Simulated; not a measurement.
# Cl7BrAl4Ca2, r2SCAN: a self-consistent calculation at fixed positions

Program: an electronic-structure code (development build), plane waves with its own PAW datasets. The cell is a crystal's, with a point defect. It was generated, and needn't be a real material.

## Input

Lengths are in Å, energies in eV and positions fractional. Keys for the starting density, mixing and convergence are left out.

```yaml
crystal:
  lattice:
    - [7.034482, 0.147185, -0.01017]
    - [0.099678, 4.388989, -0.03174]
    - [-1.772347, -0.095173, 8.75733]
  atoms:
    - { symbol: Cl, position: [0.641922, 0.273595, 0.083003] }
    - { symbol: Cl, position: [0.33987, 0.754204, 0.921964] }
    - { symbol: Br, position: [0.158262, 0.292859, 0.059243] }
    - { symbol: Cl, position: [0.842186, 0.74243, 0.93111] }
    - { symbol: Al, position: [0.340821, 0.267525, 0.898256] }
    - { symbol: Al, position: [0.681028, 0.756808, 0.156715] }
    - { symbol: Ca, position: [0.730724, 0.257789, 0.43732] }
    - { symbol: Ca, position: [0.255077, 0.77511, 0.572199] }
    - { symbol: Cl, position: [0.532779, 0.276897, 0.682595] }
    - { symbol: Cl, position: [0.475438, 0.727584, 0.311929] }
    - { symbol: Cl, position: [0.041716, 0.260823, 0.701312] }
    - { symbol: Cl, position: [0.950833, 0.748874, 0.306998] }
    - { symbol: Al, position: [0.821657, 0.255336, 0.861872] }
    - { symbol: Al, position: [0.133178, 0.713173, 0.109163] }
kpoints:
  mp_grid: { grid: [3, 4, 2], shift: [0.0, 0.5, 0.0] }
magnetization:
  spin_polarized: false
scf:
  occupations: { method: gaussian, width: 0.1854 }
  lower_state_search: "off"
hamiltonian:
  pseudopotentials: { kind: paw }
  xc: r2scan
total_charge: 1
basis:
  ecutwfc: 500
```

## Result

- Free energy: -16193.1473 eV per cell, -1156.6534 eV per atom (its zero depends on the PAW datasets)
- Energy extrapolated to zero smearing: -16193.0888 eV per cell
- Valence electrons: 87
- k-points at the start of the run: 12
- Spin: not polarised

Electrons near each atom are the smooth valence density's integral over a sphere (radii in Å: Cl 1.28, Br 1.40, Al 1.40, Ca 1.40). The spheres may overlap, only waves up to 11 Å⁻¹ are summed, and the values aren't ionic charges.

| Atom | Electrons |
|---|---|
| Cl 1 | 6.49 |
| Cl 2 | 6.55 |
| Br 3 | 6.79 |
| Cl 4 | 6.51 |
| Al 5 | 2.99 |
| Al 6 | 2.83 |
| Ca 7 | 8.43 |
| Ca 8 | 8.35 |
| Cl 9 | 6.32 |
| Cl 10 | 6.33 |
| Cl 11 | 6.34 |
| Cl 12 | 6.41 |
| Al 13 | 2.52 |
| Al 14 | 3.12 |

Long-wave Fourier components of the smooth valence density, as its integral over the cell times exp(-iG·r), in electrons:

| h k l | d, Å | Re | Im |
|---|---|---|---|
| 0 0 1 | 8.754 | 3.95 | 0.49 |
| 1 0 0 | 6.888 | -1.88 | 0.70 |
| 1 0 -1 | 6.028 | -6.79 | -2.22 |
| 1 0 1 | 4.955 | 10.1 | 0.04 |
| 0 1 0 | 4.386 | -3.68 | 0.52 |
| 0 0 2 | 4.377 | 6.57 | 0.23 |
| 1 0 -2 | 4.081 | 8.68 | -1.53 |
| 0 1 -1 | 3.943 | -8.90 | -0.19 |
| 0 1 1 | 3.900 | 4.93 | 1.66 |
| 1 1 0 | 3.768 | 12.8 | 0.53 |
| 1 -1 0 | 3.634 | -11.3 | -2.45 |
| 1 1 -1 | 3.624 | -14.1 | 1.03 |
| 1 -1 -1 | 3.474 | 10.6 | 2.20 |
| 2 0 -1 | 3.448 | 2.30 | 2.15 |

This state isn't known to be the ground state.
